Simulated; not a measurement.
# Mo4Hf6Ga6, PBE: a self-consistent calculation at fixed positions

Program: an electronic-structure code (development build), plane waves with its own PAW datasets. The cell is a known structure type with other elements put in, then strained and with its atoms displaced. It was generated, and needn't be a real material.

## Input

Lengths are in Å, energies in eV and positions fractional. Keys for the starting density, mixing and convergence are left out.

```yaml
crystal:
  lattice:
    - [3.943094, 6.535947, -0.091701]
    - [-3.975696, 6.55477, -0.076876]
    - [-0.010249, -0.067286, 5.389706]
  atoms:
    - { symbol: Mo, position: [0.320218, 0.340025, 0.975992] }
    - { symbol: Mo, position: [0.64463, 0.676518, 0.520818] }
    - { symbol: Mo, position: [0.667559, 0.665574, 0.995324] }
    - { symbol: Mo, position: [0.336165, 0.334535, 0.500653] }
    - { symbol: Hf, position: [0.247928, 0.739487, 0.243777] }
    - { symbol: Hf, position: [0.265238, 0.988451, 0.752234] }
    - { symbol: Hf, position: [0.997989, 0.235135, 0.239973] }
    - { symbol: Hf, position: [0.760667, 0.255546, 0.742947] }
    - { symbol: Hf, position: [0.750384, 0.02676, 0.245294] }
    - { symbol: Hf, position: [0.001501, 0.730252, 0.718205] }
    - { symbol: Ga, position: [0.608211, 0.389008, 0.245276] }
    - { symbol: Ga, position: [0.595804, 0.010513, 0.7586] }
    - { symbol: Ga, position: [0.011342, 0.625535, 0.253137] }
    - { symbol: Ga, position: [0.369909, 0.617468, 0.750689] }
    - { symbol: Ga, position: [0.413256, 0.997673, 0.245094] }
    - { symbol: Ga, position: [0.00949, 0.403273, 0.754995] }
kpoints:
  mp_grid: { grid: [3, 3, 4], shift: [0.0, 0.5, 0.5] }
magnetization:
  spin_polarized: false
scf:
  occupations: { method: gaussian, width: 0.0562 }
  lower_state_search: "off"
hamiltonian:
  pseudopotentials: { kind: paw }
  xc: pbe
basis:
  ecutwfc: 420
```

## Result

- Free energy: -136853.9160 eV per cell, -8553.3697 eV per atom (its zero depends on the PAW datasets)
- Energy extrapolated to zero smearing: -136853.9075 eV per cell
- Valence electrons: 290
- k-points at the start of the run: 18
- Spin: not polarised

Electrons near each atom are the smooth valence density's integral over a sphere (radii in Å: Mo 1.40, Hf 1.40, Ga 1.40). The spheres may overlap, only waves up to 11 Å⁻¹ are summed, and the values aren't ionic charges.

| Atom | Electrons |
|---|---|
| Mo 1 | 12.76 |
| Mo 2 | 12.66 |
| Mo 3 | 12.63 |
| Mo 4 | 12.72 |
| Hf 5 | 24.07 |
| Hf 6 | 24.02 |
| Hf 7 | 23.95 |
| Hf 8 | 23.97 |
| Hf 9 | 24.06 |
| Hf 10 | 24.12 |
| Ga 11 | 12.63 |
| Ga 12 | 12.55 |
| Ga 13 | 12.63 |
| Ga 14 | 12.70 |
| Ga 15 | 12.50 |
| Ga 16 | 12.69 |

Long-wave Fourier components of the smooth valence density, as its integral over the cell times exp(-iG·r), in electrons:

| h k l | d, Å | Re | Im |
|---|---|---|---|
| 0 1 0 | 6.790 | 6.94 | -0.31 |
| 1 0 0 | 6.760 | 8.09 | -3.34 |
| 1 1 0 | 6.544 | 12.9 | 3.60 |
| 0 0 1 | 5.388 | -0.74 | 3.20 |
| 1 0 -1 | 4.248 | -5.08 | 1.07 |
| 0 1 -1 | 4.241 | 5.17 | 1.89 |
| 1 1 -1 | 4.212 | -6.15 | 6.46 |
| 0 1 1 | 4.201 | -2.90 | -10.5 |
| 1 0 1 | 4.180 | 1.69 | -2.13 |
| 1 1 1 | 4.109 | 3.85 | -16.8 |
| 1 -1 0 | 3.959 | -41.2 | 4.66 |
| 1 2 0 | 3.829 | -27.4 | -9.91 |
| 2 1 0 | 3.813 | -18.0 | 9.54 |
| 0 2 0 | 3.395 | -29.9 | -13.5 |

This state isn't known to be the ground state.
